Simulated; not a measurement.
# S3Ho, PBE: a self-consistent calculation at fixed positions

Program: an electronic-structure code (development build), plane waves with its own PAW datasets. The cell is a known structure type with other elements put in, at an estimated volume. It was generated, and needn't be a real material.

## Input

Lengths are in Å, energies in eV and positions fractional. Keys for the starting density, mixing and convergence are left out.

```yaml
crystal:
  lattice:
    - [4.455422, 0.0, 0.0]
    - [0.0, 4.455422, 0.0]
    - [0.0, 0.0, 4.455422]
  atoms:
    - { symbol: S, position: [0.0, 0.5, 0.5] }
    - { symbol: S, position: [0.5, 0.0, 0.5] }
    - { symbol: S, position: [0.5, 0.5, 0.0] }
    - { symbol: Ho, position: [0.0, 0.0, 0.0] }
kpoints:
  mp_grid: { grid: [4, 4, 4], shift: [0.0, 0.0, 0.0] }
magnetization:
  spin_polarized: false
scf:
  occupations: { method: gaussian, width: 0.1468 }
  lower_state_search: "off"
hamiltonian:
  pseudopotentials: { kind: paw }
  xc: pbe
basis:
  ecutwfc: 420
```

## Result

- Free energy: -14024.8002 eV per cell, -3506.2000 eV per atom (its zero depends on the PAW datasets)
- Energy extrapolated to zero smearing: -14024.6356 eV per cell
- Valence electrons: 39
- k-points at the start of the run: 10
- Spin: not polarised

Electrons near each atom are the smooth valence density's integral over a sphere (radii in Å: S 1.32, Ho 1.40). The spheres may overlap, only waves up to 11 Å⁻¹ are summed, and the values aren't ionic charges.

| Atom | Electrons |
|---|---|
| S 1 | 5.00 |
| S 2 | 5.00 |
| S 3 | 5.00 |
| Ho 4 | 18.73 |

Long-wave Fourier components of the smooth valence density, as its integral over the cell times exp(-iG·r), in electrons:

| h k l | d, Å | Re | Im |
|---|---|---|---|
| 0 0 1 | 4.455 | 12.5 | 0.00 |
| 0 1 0 | 4.455 | 12.5 | 0.00 |
| 1 0 0 | 4.455 | 12.5 | 0.00 |
| 0 1 1 | 3.151 | 11.1 | 0.00 |
| 0 1 -1 | 3.151 | 11.1 | 0.00 |
| 1 0 1 | 3.151 | 11.1 | 0.00 |
| 1 0 -1 | 3.151 | 11.1 | 0.00 |
| 1 1 0 | 3.151 | 11.1 | 0.00 |
| 1 -1 0 | 3.151 | 11.1 | 0.00 |
| 1 1 1 | 2.572 | 17.7 | 0.00 |
| 1 1 -1 | 2.572 | 17.7 | 0.00 |
| 1 -1 1 | 2.572 | 17.7 | 0.00 |
| 1 -1 -1 | 2.572 | 17.7 | 0.00 |
| 0 0 2 | 2.228 | 14.2 | 0.00 |

This state isn't known to be the ground state.
